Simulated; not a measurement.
# Cl8Ga2, a composed functional: a self-consistent calculation at fixed positions

Program: an electronic-structure code (development build), plane waves with its own PAW datasets. The cell is a known structure type with other elements put in, then strained and with its atoms displaced. It was generated, and needn't be a real material.

## Input

Lengths are in Å, energies in eV and positions fractional. Keys for the starting density, mixing and convergence are left out.

```yaml
crystal:
  lattice:
    - [-3.829814, 4.06003, 3.469942]
    - [3.91529, -3.974755, 3.470164]
    - [4.025885, 4.170826, -3.375375]
  atoms:
    - { symbol: Cl, position: [0.363572, 0.809137, 0.563803] }
    - { symbol: Cl, position: [0.791281, 0.746004, 0.43283] }
    - { symbol: Cl, position: [0.747499, 0.785452, 0.947335] }
    - { symbol: Cl, position: [0.81682, 0.366531, 0.050143] }
    - { symbol: Cl, position: [0.639391, 0.233282, 0.459497] }
    - { symbol: Cl, position: [0.187357, 0.631375, 0.934299] }
    - { symbol: Cl, position: [0.256652, 0.211657, 0.049544] }
    - { symbol: Cl, position: [0.202554, 0.270628, 0.574788] }
    - { symbol: Ga, position: [0.125227, 0.886737, 0.251299] }
    - { symbol: Ga, position: [0.881983, 0.149066, 0.767316] }
kpoints:
  mp_grid: { grid: [2, 2, 2], shift: [0, 0, 0] }
magnetization:
  spin_polarized: false
scf:
  occupations: { method: fermi_dirac, width: 0.0206 }
hamiltonian:
  pseudopotentials: { kind: paw }
  xc: { preset: r2scan0, exx: 0.256 }
total_charge: -1
basis:
  ecutwfc: 500
```

## Result

The hybrid ran on the mesh above. Its free energy and density were then corrected to a 4×4×3 mesh, by adding the change that an r2SCAN run showed between the two meshes.

- Free energy: -16245.8368 eV per cell, -1624.5837 eV per atom (its zero depends on the PAW datasets)
- Valence electrons: 83
- k-points at the start of the run: 8
- Spin: not polarised

Electrons near each atom are the smooth valence density's integral over a sphere (radii in Å: Cl 1.28, Ga 1.40). The spheres may overlap, only waves up to 11 Å⁻¹ are summed, and the values aren't ionic charges.

| Atom | Electrons |
|---|---|
| Cl 1 | 6.14 |
| Cl 2 | 6.16 |
| Cl 3 | 6.21 |
| Cl 4 | 6.24 |
| Cl 5 | 6.14 |
| Cl 6 | 6.21 |
| Cl 7 | 6.21 |
| Cl 8 | 6.19 |
| Ga 9 | 11.49 |
| Ga 10 | 11.63 |

Long-wave Fourier components of the smooth valence density, as its integral over the cell times exp(-iG·r), in electrons:

| h k l | d, Å | Re | Im |
|---|---|---|---|
| 0 0 1 | 5.851 | 1.62 | 1.65 |
| 1 -1 0 | 5.576 | 0.52 | -0.56 |
| 1 0 0 | 5.363 | 15.9 | -0.29 |
| 0 1 0 | 5.284 | 11.7 | -2.04 |
| 0 1 -1 | 5.243 | -16.5 | 1.06 |
| 1 0 -1 | 5.162 | 16.3 | 0.39 |
| 1 -1 1 | 4.111 | -24.3 | -1.13 |
| 1 -1 -1 | 3.966 | 24.3 | 4.38 |
| 1 1 -1 | 3.469 | -1.71 | 0.20 |
| 1 0 1 | 3.325 | -1.26 | 0.70 |
| 0 1 1 | 3.267 | 6.20 | -2.27 |
| 0 1 -2 | 3.238 | -5.51 | -0.15 |
| 2 -1 0 | 3.194 | -4.20 | 0.41 |
| 1 0 -2 | 3.183 | -3.18 | -0.62 |

This state isn't known to be the ground state.
